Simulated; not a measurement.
# GeLu, PBE: a self-consistent calculation at fixed positions

Program: an electronic-structure code (development build), plane waves with its own PAW datasets. The cell is a known structure type with other elements put in, then strained and with its atoms displaced. It was generated, and needn't be a real material.

## Input

Lengths are in Å, energies in eV and positions fractional. Keys for the starting density, mixing and convergence are left out.

```yaml
crystal:
  lattice:
    - [3.502941, -0.043299, -0.073141]
    - [-0.043299, 3.6077, 0.125532]
    - [-0.073141, 0.125532, 3.53311]
  atoms:
    - { symbol: Ge, position: [0.004642, 0.009453, 0.044524] }
    - { symbol: Lu, position: [0.48335, 0.525308, 0.53297] }
kpoints:
  mp_grid: { grid: [5, 5, 5], shift: [0.0, 0.0, 0.5] }
magnetization:
  spin_polarized: false
scf:
  occupations: { method: fermi_dirac }
  lower_state_search: "off"
hamiltonian:
  pseudopotentials: { kind: paw }
  xc: pbe
basis:
  ecutwfc: 420
```

## Result

- Free energy: -19028.4774 eV per cell, -9514.2387 eV per atom (its zero depends on the PAW datasets)
- Energy extrapolated to zero smearing: -19028.4539 eV per cell
- Valence electrons: 39
- k-points at the start of the run: 63
- Spin: not polarised

Electrons near each atom are the smooth valence density's integral over a sphere (radii in Å: Ge 1.40, Lu 1.40). The spheres may overlap, only waves up to 11 Å⁻¹ are summed, and the values aren't ionic charges.

| Atom | Electrons |
|---|---|
| Ge 1 | 12.91 |
| Lu 2 | 22.85 |

Long-wave Fourier components of the smooth valence density, as its integral over the cell times exp(-iG·r), in electrons:

| h k l | d, Å | Re | Im |
|---|---|---|---|
| 0 1 0 | 3.600 | -7.97 | 2.36 |
| 0 0 1 | 3.524 | -8.11 | 0.91 |
| 1 0 0 | 3.500 | -7.97 | -2.26 |
| 0 1 1 | 2.611 | 23.1 | -8.58 |
| 1 -1 0 | 2.538 | 23.5 | 4.27 |
| 1 0 -1 | 2.535 | 23.1 | 6.87 |
| 1 1 0 | 2.482 | 23.6 | -1.58 |
| 0 1 -1 | 2.435 | 23.1 | 2.56 |
| 1 0 1 | 2.435 | 22.8 | -4.09 |
| 1 -1 -1 | 2.140 | -4.66 | -3.74 |
| 1 1 1 | 2.048 | -5.60 | 0.69 |
| 1 1 -1 | 2.011 | -5.44 | -0.56 |
| 1 -1 1 | 1.987 | -5.59 | -2.47 |
| 0 2 0 | 1.800 | 17.2 | -4.28 |

This state isn't known to be the ground state.
